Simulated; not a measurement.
# FeC2N2Se2, PBE: a self-consistent calculation at fixed positions

Program: an electronic-structure code (development build), plane waves with its own PAW datasets. The cell is a known structure type with other elements put in, then strained and with its atoms displaced. It was generated, and needn't be a real material.

## Input

Lengths are in Å, energies in eV and positions fractional. Keys for the starting density, mixing and convergence are left out.

```yaml
crystal:
  lattice:
    - [-0.026813, 3.882871, 0.016832]
    - [5.486125, -1.97952, 0.007397]
    - [1.630117, -0.038261, -6.087548]
  atoms:
    - { symbol: Fe, position: [0.99612, 0.999723, 0.002955] }
    - { symbol: C, position: [0.757499, 0.523907, 0.775255] }
    - { symbol: C, position: [0.243773, 0.487793, 0.218303] }
    - { symbol: "N", position: [0.853665, 0.71649, 0.821681] }
    - { symbol: "N", position: [0.135065, 0.282447, 0.179488] }
    - { symbol: Se, position: [0.61382, 0.216383, 0.733854] }
    - { symbol: Se, position: [0.392265, 0.777718, 0.266404] }
kpoints:
  mp_grid: { grid: [5, 4, 3], shift: [0.0, 0.5, 0.5] }
magnetization:
  spin_polarized: false
scf:
  occupations: { method: gaussian, width: 0.0272 }
  lower_state_search: "off"
hamiltonian:
  pseudopotentials: { kind: paw }
  xc: pbe
basis:
  ecutwfc: 420
```

## Result

- Free energy: -16685.2264 eV per cell, -2383.6038 eV per atom (its zero depends on the PAW datasets)
- Energy extrapolated to zero smearing: -16685.2264 eV per cell
- Valence electrons: 66
- k-points at the start of the run: 30
- Spin: not polarised

Electrons near each atom are the smooth valence density's integral over a sphere (radii in Å: Fe 1.40, C 1.06, N 1.02, Se 1.40). The spheres may overlap, only waves up to 11 Å⁻¹ are summed, and the values aren't ionic charges.

| Atom | Electrons |
|---|---|
| Fe 1 | 15.42 |
| C 2 | 4.80 |
| C 3 | 4.75 |
| N 4 | 5.30 |
| N 5 | 5.19 |
| Se 6 | 15.27 |
| Se 7 | 15.43 |

Long-wave Fourier components of the smooth valence density, as its integral over the cell times exp(-iG·r), in electrons:

| h k l | d, Å | Re | Im |
|---|---|---|---|
| 0 0 1 | 6.092 | 16.8 | -0.27 |
| 0 1 0 | 5.290 | 11.2 | 0.33 |
| 0 1 1 | 4.622 | 29.1 | 0.26 |
| 1 -1 0 | 3.658 | -0.99 | 1.16 |
| 1 0 0 | 3.632 | -0.87 | 0.82 |
| 0 1 -1 | 3.568 | -5.76 | -0.14 |
| 1 -1 -1 | 3.279 | -8.39 | 0.77 |
| 1 0 1 | 3.235 | -8.51 | 0.18 |
| 0 0 2 | 3.046 | -18.3 | -0.52 |
| 1 0 -1 | 3.016 | 37.9 | 0.34 |
| 1 -1 1 | 3.010 | 37.6 | -0.10 |
| 0 1 2 | 2.991 | 2.81 | -0.54 |
| 0 2 1 | 2.691 | 21.7 | 0.08 |
| 0 2 0 | 2.645 | -9.80 | -0.99 |

This state isn't known to be the ground state.
